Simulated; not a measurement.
# Se2Rb4, PBEsol: a self-consistent calculation at fixed positions

Program: an electronic-structure code (development build), plane waves with its own PAW datasets. The cell is strained, with displaced atoms. It was generated, and needn't be a real material.

## Input

Lengths are in Å, energies in eV and positions fractional. Keys for the starting density, mixing and convergence are left out.

```yaml
crystal:
  lattice:
    - [-3.981426, 8.352729, 3.990652]
    - [4.050705, 0.032728, 3.994474]
    - [4.079546, 4.223481, 0.003887]
  atoms:
    - { symbol: Se, position: [0.008304, 0.004044, 0.002761] }
    - { symbol: Se, position: [0.500805, 0.488649, 0.056927] }
    - { symbol: Rb, position: [0.143109, 0.412525, 0.233676] }
    - { symbol: Rb, position: [0.632154, 0.87449, 0.233202] }
    - { symbol: Rb, position: [0.384891, 0.120215, 0.759304] }
    - { symbol: Rb, position: [0.87116, 0.633165, 0.7568] }
kpoints:
  mp_grid: { grid: [2, 4, 4], shift: [0.0, 0.5, 0.5] }
magnetization:
  spin_polarized: false
scf:
  occupations: { method: fermi_dirac }
  lower_state_search: "off"
hamiltonian:
  pseudopotentials: { kind: paw }
  xc: pbesol
basis:
  ecutwfc: 420
```

## Result

- Free energy: -23722.5079 eV per cell, -3953.7513 eV per atom (its zero depends on the PAW datasets)
- Energy extrapolated to zero smearing: -23722.5078 eV per cell
- Valence electrons: 68
- k-points at the start of the run: 16
- Spin: not polarised

Electrons near each atom are the smooth valence density's integral over a sphere (radii in Å: Se 1.40, Rb 1.40). The spheres may overlap, only waves up to 11 Å⁻¹ are summed, and the values aren't ionic charges.

| Atom | Electrons |
|---|---|
| Se 1 | 14.93 |
| Se 2 | 14.96 |
| Rb 3 | 7.45 |
| Rb 4 | 7.46 |
| Rb 5 | 7.46 |
| Rb 6 | 7.45 |

Long-wave Fourier components of the smooth valence density, as the integral over the cell of the density times exp(-iG·r), in electrons:

| h k l | d, Å | Re | Im |
|---|---|---|---|
| 1 0 0 | 9.359 | -0.90 | -0.60 |
| 1 0 1 | 5.035 | 0.04 | 3.92 |
| 0 1 1 | 4.912 | 1.36 | 4.75 |
| 0 1 0 | 4.835 | -0.55 | 0.20 |
| 1 1 1 | 4.731 | 27.2 | -5.47 |
| 0 0 1 | 4.725 | 28.8 | -5.06 |
| 1 -1 0 | 4.683 | 27.0 | -1.44 |
| 2 0 0 | 4.679 | 26.1 | -1.45 |
| 2 0 1 | 4.191 | 2.34 | -4.66 |
| 1 -1 -1 | 4.047 | 2.91 | 3.73 |
| 1 1 0 | 3.992 | 3.65 | 2.32 |
| 2 1 1 | 3.760 | 2.00 | 0.59 |
| 2 -1 0 | 3.746 | 0.60 | 1.36 |
| 1 0 -1 | 3.702 | 1.18 | -4.73 |

This state isn't known to be the ground state.
